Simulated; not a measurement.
# Rb3Se2S8H, r2SCAN: a self-consistent calculation at fixed positions

Program: an electronic-structure code (development build), plane waves with its own PAW datasets. The cell is a known structure type with other elements put in, at an estimated volume, with no exact symmetry. It was generated, and needn't be a real material.

## Input

Lengths are in Å, energies in eV and positions fractional. Keys for the starting density, mixing and convergence are left out.

```yaml
crystal:
  lattice:
    - [6.10402495, 3.56479024, -0.00597262]
    - [6.05198642, -3.47597383, -0.05174238]
    - [3.62822735, -0.02975861, -8.75930323]
  atoms:
    - { symbol: Rb, position: [0.007458, 0.994185, 0.994768] }
    - { symbol: Rb, position: [0.198016, 0.194735, 0.391697] }
    - { symbol: Rb, position: [0.797212, 0.814435, 0.610994] }
    - { symbol: Se, position: [0.436777, 0.413937, 0.761079] }
    - { symbol: Se, position: [0.578222, 0.579886, 0.226306] }
    - { symbol: S, position: [0.699155, 0.286579, 0.305756] }
    - { symbol: S, position: [0.730265, 0.308592, 0.689116] }
    - { symbol: S, position: [0.304841, 0.728515, 0.693541] }
    - { symbol: S, position: [0.265371, 0.717136, 0.308527] }
    - { symbol: S, position: [0.385789, 0.404937, 0.974324] }
    - { symbol: S, position: [0.616112, 0.603745, 0.016957] }
    - { symbol: S, position: [0.290341, 0.278165, 0.738824] }
    - { symbol: S, position: [0.720098, 0.723723, 0.259673] }
    - { symbol: H, position: [0.51081, 0.495567, 0.989327] }
kpoints:
  mp_grid: { grid: [3, 3, 2], shift: [0.5, 0.5, 0.0] }
magnetization:
  spin_polarized: false
scf:
  occupations: { method: fermi_dirac }
  lower_state_search: "off"
hamiltonian:
  pseudopotentials: { kind: paw }
  xc: r2scan
basis:
  ecutwfc: 500
```

## Result

- Free energy: -28045.2617 eV per cell, -2003.2330 eV per atom (its zero depends on the PAW datasets)
- Energy extrapolated to zero smearing: -28045.2617 eV per cell
- Valence electrons: 108
- k-points at the start of the run: 10
- Spin: not polarised

Electrons near each atom are the smooth valence density's integral over a sphere (radii in Å: Rb 1.40, Se 1.40, S 1.32, H 0.66). The spheres may overlap, only waves up to 11 Å⁻¹ are summed, and the values aren't ionic charges.

| Atom | Electrons |
|---|---|
| Rb 1 | 7.45 |
| Rb 2 | 7.45 |
| Rb 3 | 7.45 |
| Se 4 | 17.65 |
| Se 5 | 17.54 |
| S 6 | 6.19 |
| S 7 | 6.10 |
| S 8 | 5.89 |
| S 9 | 5.76 |
| S 10 | 6.04 |
| S 11 | 6.10 |
| S 12 | 6.02 |
| S 13 | 5.82 |
| H 14 | 0.91 |

Long-wave Fourier components of the smooth valence density, as its integral over the cell times exp(-iG·r), in electrons:

| h k l | d, Å | Re | Im |
|---|---|---|---|
| 0 0 1 | 8.741 | 2.23 | 0.75 |
| 1 0 0 | 6.012 | -28.9 | 1.08 |
| 0 1 0 | 5.912 | -27.3 | 0.27 |
| 1 1 1 | 5.859 | -17.0 | 0.27 |
| 1 1 0 | 5.604 | 25.1 | -1.33 |
| 1 0 1 | 5.482 | 8.07 | -0.89 |
| 0 1 1 | 5.474 | 9.07 | 1.13 |
| 1 0 -1 | 4.553 | -17.2 | 1.66 |
| 0 1 -1 | 4.471 | -19.9 | 0.90 |
| 0 0 2 | 4.371 | -28.6 | -1.28 |
| 1 1 2 | 4.361 | -12.7 | -0.26 |
| 1 1 -1 | 4.058 | 37.8 | -1.65 |
| 0 1 2 | 3.943 | 37.1 | 2.03 |
| 1 0 2 | 3.921 | 39.2 | 0.77 |

This state isn't known to be the ground state.
